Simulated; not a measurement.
# Rb2CuS4Au2, HSE06: a self-consistent calculation at fixed positions

Program: an electronic-structure code (development build), plane waves with its own PAW datasets. The cell is a crystal's, with a point defect. It was generated, and needn't be a real material.

## Input

Lengths are in Å, energies in eV and positions fractional. Keys for the starting density, mixing and convergence are left out.

```yaml
crystal:
  lattice:
    - [-3.38964, 5.470582, -0.075988]
    - [3.260648, -0.169271, 6.635576]
    - [3.257724, 5.39282, -0.136558]
  atoms:
    - { symbol: Rb, position: [0.302721, 0.670169, 0.666339] }
    - { symbol: Rb, position: [0.649738, 0.315783, 0.3352] }
    - { symbol: Cu, position: [0.98381, 0.979584, 0.026971] }
    - { symbol: S, position: [0.286523, 0.242258, 0.038481] }
    - { symbol: S, position: [0.990686, 0.256812, 0.685296] }
    - { symbol: S, position: [0.723377, 0.767498, 0.933499] }
    - { symbol: S, position: [0.044264, 0.781168, 0.314385] }
    - { symbol: Au, position: [0.034544, 0.002186, 0.469659] }
    - { symbol: Au, position: [0.484536, 0.997095, 0.014058] }
kpoints:
  mp_grid: { grid: [2, 2, 2], shift: [0, 0, 0] }
magnetization:
  spin_polarized: false
scf:
  occupations: { method: fermi_dirac }
hamiltonian:
  pseudopotentials: { kind: paw }
  xc: hse06
total_charge: -1
basis:
  ecutwfc: 420
```

## Result

The hybrid ran on the mesh above. Its free energy and density were then corrected to a 4×3×4 mesh, by adding the change that a PBE run showed between the two meshes.

- Free energy: -43073.4820 eV per cell, -4785.9424 eV per atom (its zero depends on the PAW datasets)
- Valence electrons: 100
- k-points at the start of the run: 8
- Spin: not polarised

Electrons near each atom are the smooth valence density's integral over a sphere (radii in Å: Rb 1.40, Cu 1.40, S 1.32, Au 1.40). The spheres may overlap, only waves up to 11 Å⁻¹ are summed, and the values aren't ionic charges.

| Atom | Electrons |
|---|---|
| Rb 1 | 7.47 |
| Rb 2 | 7.46 |
| Cu 3 | 18.58 |
| S 4 | 5.40 |
| S 5 | 5.31 |
| S 6 | 5.34 |
| S 7 | 5.87 |
| Au 8 | 18.24 |
| Au 9 | 17.95 |

Long-wave Fourier components of the smooth valence density, as its integral over the cell times exp(-iG·r), in electrons:

| h k l | d, Å | Re | Im |
|---|---|---|---|
| 0 1 0 | 6.661 | 46.8 | 1.89 |
| 1 0 1 | 5.427 | -11.9 | 1.46 |
| 1 -1 0 | 5.272 | 17.3 | -5.70 |
| 1 0 0 | 5.256 | 18.2 | -5.11 |
| 0 0 1 | 5.237 | 15.8 | -6.44 |
| 0 1 1 | 5.101 | 16.3 | -5.92 |
| 1 -1 1 | 4.291 | -18.4 | -2.89 |
| 1 1 1 | 4.129 | -18.8 | -1.49 |
| 0 1 -1 | 3.545 | 21.5 | 9.66 |
| 1 -2 0 | 3.517 | 20.4 | -5.93 |
| 1 1 0 | 3.503 | 19.4 | 0.95 |
| 0 2 1 | 3.421 | 22.2 | -1.68 |
| 0 2 0 | 3.331 | 22.1 | 5.39 |
| 1 -1 -1 | 3.322 | 12.2 | 5.44 |

This state isn't known to be the ground state.
